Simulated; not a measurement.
# La2CuBrO2, HSE06: a self-consistent calculation at fixed positions

Program: an electronic-structure code (development build), plane waves with its own PAW datasets. The cell is a known structure type with other elements put in, then strained and with its atoms displaced. It was generated, and needn't be a real material.

## Input

Lengths are in Å, energies in eV and positions fractional. Keys for the starting density, mixing and convergence are left out.

```yaml
crystal:
  lattice:
    - [2.036557, 3.493676, -0.008193]
    - [-2.005272, 3.475614, -0.002766]
    - [-2.028519, 1.137568, 9.393274]
  atoms:
    - { symbol: La, position: [0.728467, 0.522168, 0.243925] }
    - { symbol: La, position: [0.25291, 0.488764, 0.767732] }
    - { symbol: Cu, position: [0.50605, 0.01255, 0.510424], spin: 1.0 }
    - { symbol: Br, position: [0.976806, 0.044654, 0.005178] }
    - { symbol: O, position: [0.418463, 0.121339, 0.312211] }
    - { symbol: O, position: [0.559808, 0.89159, 0.695373] }
kpoints:
  mp_grid: { grid: [3, 3, 1], shift: [0, 0, 0] }
magnetization:
  spin_polarized: true
scf:
  occupations: { method: fermi_dirac }
hamiltonian:
  pseudopotentials: { kind: paw }
  xc: hse06
basis:
  ecutwfc: 420
```

## Result

The hybrid ran on the mesh above. Its free energy and density were then corrected to a 5×5×2 mesh, by adding the change that a PBE run showed between the two meshes.

- Free energy: -23059.4254 eV per cell, -3843.2376 eV per atom (its zero depends on the PAW datasets)
- Valence electrons: 60
- k-points at the start of the run: 5
- Spin: collinear
- Total spin moment of the cell: about -0.7 μB

Electrons near each atom are the smooth valence density's integral over a sphere (radii in Å: La 1.40, Cu 1.40, Br 1.40, O 0.95). The spheres may overlap, only waves up to 11 Å⁻¹ are summed, and the values aren't ionic charges. The spin moments are the program's own, from other spheres that don't overlap.

| Atom | Electrons | Spin moment, μB |
|---|---|---|
| La 1 | 8.18 | -0.08 |
| La 2 | 8.19 | -0.08 |
| Cu 3 | 19.21 | -0.09 |
| Br 4 | 6.19 | -0.03 |
| O 5 | 5.74 | -0.04 |
| O 6 | 5.79 | -0.04 |

Long-wave Fourier components of the smooth valence density, as its integral over the cell times exp(-iG·r), in electrons:

| h k l | d, Å | Re | Im |
|---|---|---|---|
| 0 0 1 | 9.392 | -14.9 | 1.05 |
| 0 0 2 | 4.696 | 0.05 | -1.14 |
| 1 0 0 | 3.481 | -21.5 | 0.46 |
| 1 1 0 | 3.459 | -21.5 | 1.05 |
| 0 1 1 | 3.457 | -20.2 | 1.62 |
| 1 0 -1 | 3.409 | 16.1 | 0.78 |
| 0 1 0 | 3.380 | 16.3 | -2.15 |
| 1 1 1 | 3.380 | 14.7 | -3.22 |
| 1 0 1 | 3.137 | 25.5 | -1.03 |
| 0 0 3 | 3.131 | -5.29 | 2.25 |
| 1 1 -1 | 3.127 | 27.1 | -0.53 |
| 0 1 2 | 3.123 | 24.7 | -4.93 |
| 1 0 -2 | 2.985 | -8.77 | -0.42 |
| 0 1 -1 | 2.962 | -9.98 | -0.56 |

This state isn't known to be the ground state.
